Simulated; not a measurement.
# As2La3Be6, PBE with spin-orbit coupling: a self-consistent calculation at fixed positions

Program: an electronic-structure code (development build), plane waves with its own PAW datasets. The cell is a known structure type with other elements put in, at an estimated volume. It was generated, and needn't be a real material.

## Input

Lengths are in Å, energies in eV and positions fractional. Keys for the starting density, mixing and convergence are left out.

```yaml
crystal:
  lattice:
    - [0.0, 4.180984, 0.0]
    - [4.180984, 0.0, 0.0]
    - [2.090492, 2.090492, -10.510847]
  atoms:
    - { symbol: As, position: [0.39941, 0.39941, 0.20118] }
    - { symbol: As, position: [0.60059, 0.60059, 0.79882] }
    - { symbol: La, position: [0.0, 0.0, 0.0] }
    - { symbol: La, position: [0.81779, 0.81779, 0.36442] }
    - { symbol: La, position: [0.18221, 0.18221, 0.63558] }
    - { symbol: Be, position: [0.3034, 0.3034, 0.3932] }
    - { symbol: Be, position: [0.6966, 0.6966, 0.6068] }
    - { symbol: Be, position: [0.9132, 0.4132, 0.1736] }
    - { symbol: Be, position: [0.4132, 0.9132, 0.1736] }
    - { symbol: Be, position: [0.0868, 0.5868, 0.8264] }
    - { symbol: Be, position: [0.5868, 0.0868, 0.8264] }
kpoints:
  mp_grid: { grid: [5, 5, 2], shift: [0.0, 0.0, 0.0] }
magnetization:
  noncollinear: true
  spin_orbit: true
scf:
  occupations: { method: gaussian, width: 0.0432 }
hamiltonian:
  pseudopotentials: { kind: paw_fr }
  xc: pbe
basis:
  ecutwfc: 420
```

## Result

- Free energy: -29028.9842 eV per cell, -2638.9986 eV per atom (its zero depends on the PAW datasets)
- Energy extrapolated to zero smearing: -29028.9813 eV per cell
- Valence electrons: 75
- k-points at the start of the run: 18
- Spin: spinor wavefunctions, with every site's spin moment under 0.01 μB

Electrons near each atom are the smooth valence density's integral over a sphere (radii in Å: As 1.40, La 1.40, Be 1.31). The spheres may overlap, only waves up to 11 Å⁻¹ are summed, and the values aren't ionic charges.

| Atom | Electrons |
|---|---|
| As 1 | 14.64 |
| As 2 | 14.64 |
| La 3 | 8.45 |
| La 4 | 8.38 |
| La 5 | 8.38 |
| Be 6 | 2.12 |
| Be 7 | 2.12 |
| Be 8 | 2.27 |
| Be 9 | 2.27 |
| Be 10 | 2.27 |
| Be 11 | 2.27 |

Long-wave Fourier components of the smooth valence density, as its integral over the cell times exp(-iG·r), in electrons:

| h k l | d, Å | Re | Im |
|---|---|---|---|
| 0 0 1 | 10.511 | 5.98 | 0.00 |
| 0 0 2 | 5.255 | -17.9 | 0.00 |
| 0 1 0 | 4.101 | -8.45 | 0.00 |
| 0 1 1 | 4.101 | -8.46 | 0.00 |
| 1 0 0 | 4.101 | -8.45 | 0.00 |
| 1 0 1 | 4.101 | -8.46 | 0.00 |
| 0 1 2 | 3.590 | 3.79 | 0.00 |
| 0 1 -1 | 3.590 | 3.79 | 0.00 |
| 1 0 2 | 3.590 | 3.79 | 0.00 |
| 1 0 -1 | 3.590 | 3.79 | 0.00 |
| 0 0 3 | 3.504 | -6.71 | 0.00 |
| 0 1 3 | 2.965 | 29.3 | 0.00 |
| 0 1 -2 | 2.965 | 29.3 | 0.00 |
| 1 0 3 | 2.965 | 29.3 | 0.00 |

This state isn't known to be the ground state.
